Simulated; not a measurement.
# Li8Zn4P4, LDA: a self-consistent calculation at fixed positions

Program: an electronic-structure code (development build), plane waves with its own PAW datasets. The cell is a known structure type with other elements put in, at an estimated volume. It was generated, and needn't be a real material.

## Input

Lengths are in Å, energies in eV and positions fractional. Keys for the starting density, mixing and convergence are left out.

```yaml
crystal:
  lattice:
    - [4.262809, 0.0, 0.0]
    - [-2.131405, 3.691701, 0.0]
    - [0.0, 0.0, 16.509227]
  atoms:
    - { symbol: Li, position: [0.3333, 0.6667, 0.042] }
    - { symbol: Li, position: [0.6667, 0.3333, 0.958] }
    - { symbol: Zn, position: [0.0, 0.0, 0.385] }
    - { symbol: Zn, position: [0.0, 0.0, 0.615] }
    - { symbol: Li, position: [0.3333, 0.6667, 0.542] }
    - { symbol: Li, position: [0.6667, 0.3333, 0.458] }
    - { symbol: Zn, position: [0.0, 0.0, 0.135] }
    - { symbol: Zn, position: [0.0, 0.0, 0.865] }
    - { symbol: P, position: [0.3333, 0.6667, 0.875] }
    - { symbol: P, position: [0.6667, 0.3333, 0.125] }
    - { symbol: Li, position: [0.3333, 0.6667, 0.708] }
    - { symbol: Li, position: [0.6667, 0.3333, 0.292] }
    - { symbol: Li, position: [0.3333, 0.6667, 0.208] }
    - { symbol: Li, position: [0.6667, 0.3333, 0.792] }
    - { symbol: P, position: [0.3333, 0.6667, 0.375] }
    - { symbol: P, position: [0.6667, 0.3333, 0.625] }
kpoints:
  mp_grid: { grid: [5, 5, 1], shift: [0.0, 0.0, 0.0] }
magnetization:
  spin_polarized: false
scf:
  occupations: { method: fermi_dirac }
  lower_state_search: "off"
hamiltonian:
  pseudopotentials: { kind: paw }
  xc: lda
basis:
  ecutwfc: 420
```

## Result

- Free energy: -17507.7057 eV per cell, -1094.2316 eV per atom (its zero depends on the PAW datasets)
- Energy extrapolated to zero smearing: -17507.5690 eV per cell
- Valence electrons: 92
- k-points at the start of the run: 9
- Spin: not polarised

Electrons near each atom are the smooth valence density's integral over a sphere (radii in Å: Li 1.40, Zn 1.40, P 1.39). The spheres may overlap, only waves up to 11 Å⁻¹ are summed, and the values aren't ionic charges.

| Atom | Electrons |
|---|---|
| Li 1 | 2.62 |
| Li 2 | 2.62 |
| Zn 3 | 11.33 |
| Zn 4 | 11.33 |
| Li 5 | 2.71 |
| Li 6 | 2.71 |
| Zn 7 | 11.33 |
| Zn 8 | 11.33 |
| P 9 | 4.49 |
| P 10 | 4.49 |
| Li 11 | 2.61 |
| Li 12 | 2.61 |
| Li 13 | 2.71 |
| Li 14 | 2.71 |
| P 15 | 4.47 |
| P 16 | 4.47 |

Long-wave Fourier components of the smooth valence density, as its integral over the cell times exp(-iG·r), in electrons:

| h k l | d, Å | Re | Im |
|---|---|---|---|
| 0 0 1 | 16.509 | -2.11 | 0.00 |
| 0 0 3 | 5.503 | -5.67 | 0.00 |
| 0 0 4 | 4.127 | -41.0 | 0.00 |
| 1 -1 0 | 3.692 | 24.0 | 0.00 |
| 0 1 0 | 3.692 | 24.0 | 0.00 |
| 1 0 0 | 3.692 | 24.0 | 0.00 |
| 1 -1 1 | 3.603 | -1.64 | 0.00 |
| 1 -1 -1 | 3.603 | -1.68 | 0.00 |
| 0 1 1 | 3.603 | -1.64 | 0.00 |
| 0 1 -1 | 3.603 | -1.68 | 0.00 |
| 1 0 1 | 3.603 | -1.68 | 0.00 |
| 1 0 -1 | 3.603 | -1.64 | 0.00 |
| 1 -1 2 | 3.370 | -0.99 | 0.00 |
| 1 -1 -2 | 3.370 | 0.99 | 0.00 |

This state isn't known to be the ground state.
